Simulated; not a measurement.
# Ca2C2O6, a composed functional: a self-consistent calculation at fixed positions

Program: an electronic-structure code (development build), plane waves with its own PAW datasets. The cell matches entry 9014744 of the Crystallography Open Database, at 0.979 times its volume per atom.

## Input

Lengths are in Å, energies in eV and positions fractional. Keys for the starting density, mixing and convergence are left out.

```yaml
crystal:
  lattice:
    - [4.941573, 0.0, 0.0]
    - [-2.470787, 4.27953, 0.0]
    - [-2.470787, 1.426507, 5.732922]
  atoms:
    - { symbol: Ca, position: [0.0, 0.0, 0.0] }
    - { symbol: Ca, position: [0.5, 0.5, 0.5] }
    - { symbol: C, position: [0.25, 0.75, 0.75] }
    - { symbol: C, position: [0.75, 0.25, 0.25] }
    - { symbol: O, position: [0.5019, 0.75, 0.75] }
    - { symbol: O, position: [0.25, 0.0019, 0.75] }
    - { symbol: O, position: [0.9981, 0.4981, 0.75] }
    - { symbol: O, position: [0.4981, 0.25, 0.25] }
    - { symbol: O, position: [0.75, 0.9981, 0.25] }
    - { symbol: O, position: [0.0019, 0.5019, 0.25] }
kpoints:
  mp_grid: { grid: [3, 3, 2], shift: [0, 0, 0] }
magnetization:
  spin_polarized: false
scf:
  occupations: { method: gaussian, width: 0.0281 }
hamiltonian:
  pseudopotentials: { kind: paw }
  xc:
    exchange: pbe
    correlation: pbe
    exx: { coeff: 0.457, omega: 0.227 }
basis:
  ecutwfc: 420
```

## Result

The hybrid ran on the mesh above. Its free energy and density were then corrected to a 4×4×3 mesh, by adding the change that a PBE run showed between the two meshes.

- Free energy: -7549.4268 eV per cell, -754.9427 eV per atom (its zero depends on the PAW datasets)
- Valence electrons: 64
- k-points at the start of the run: 8
- Spin: not polarised

Electrons near each atom are the smooth valence density's integral over a sphere (radii in Å: Ca 1.40, C 1.06, O 0.95). The spheres may overlap, only waves up to 11 Å⁻¹ are summed, and the values aren't ionic charges.

| Atom | Electrons |
|---|---|
| Ca 1 | 8.47 |
| Ca 2 | 8.47 |
| C 3 | 6.48 |
| C 4 | 6.48 |
| O 5 | 6.12 |
| O 6 | 6.12 |
| O 7 | 6.12 |
| O 8 | 6.12 |
| O 9 | 6.12 |
| O 10 | 6.12 |

Long-wave Fourier components of the smooth valence density, as its integral over the cell times exp(-iG·r), in electrons:

| h k l | d, Å | Re | Im |
|---|---|---|---|
| 0 1 1 | 3.831 | -1.55 | 0.00 |
| 1 -1 0 | 3.831 | -1.55 | 0.00 |
| 1 0 -1 | 3.831 | -1.55 | 0.00 |
| 0 1 -1 | 3.033 | 24.2 | 0.00 |
| 1 -1 -2 | 3.033 | 24.2 | 0.00 |
| 1 0 1 | 3.033 | 24.2 | 0.00 |
| 0 0 2 | 2.866 | -19.6 | 0.00 |
| 1 1 0 | 2.471 | 4.28 | 0.00 |
| 1 -2 -1 | 2.471 | 4.28 | 0.00 |
| 2 -1 -1 | 2.471 | 4.28 | 0.00 |
| 1 1 1 | 2.269 | 14.6 | 0.00 |
| 1 1 -1 | 2.269 | -14.6 | 0.00 |
| 1 -2 0 | 2.269 | 14.6 | 0.00 |
| 1 -2 -2 | 2.269 | -14.6 | 0.00 |

This state isn't known to be the ground state.
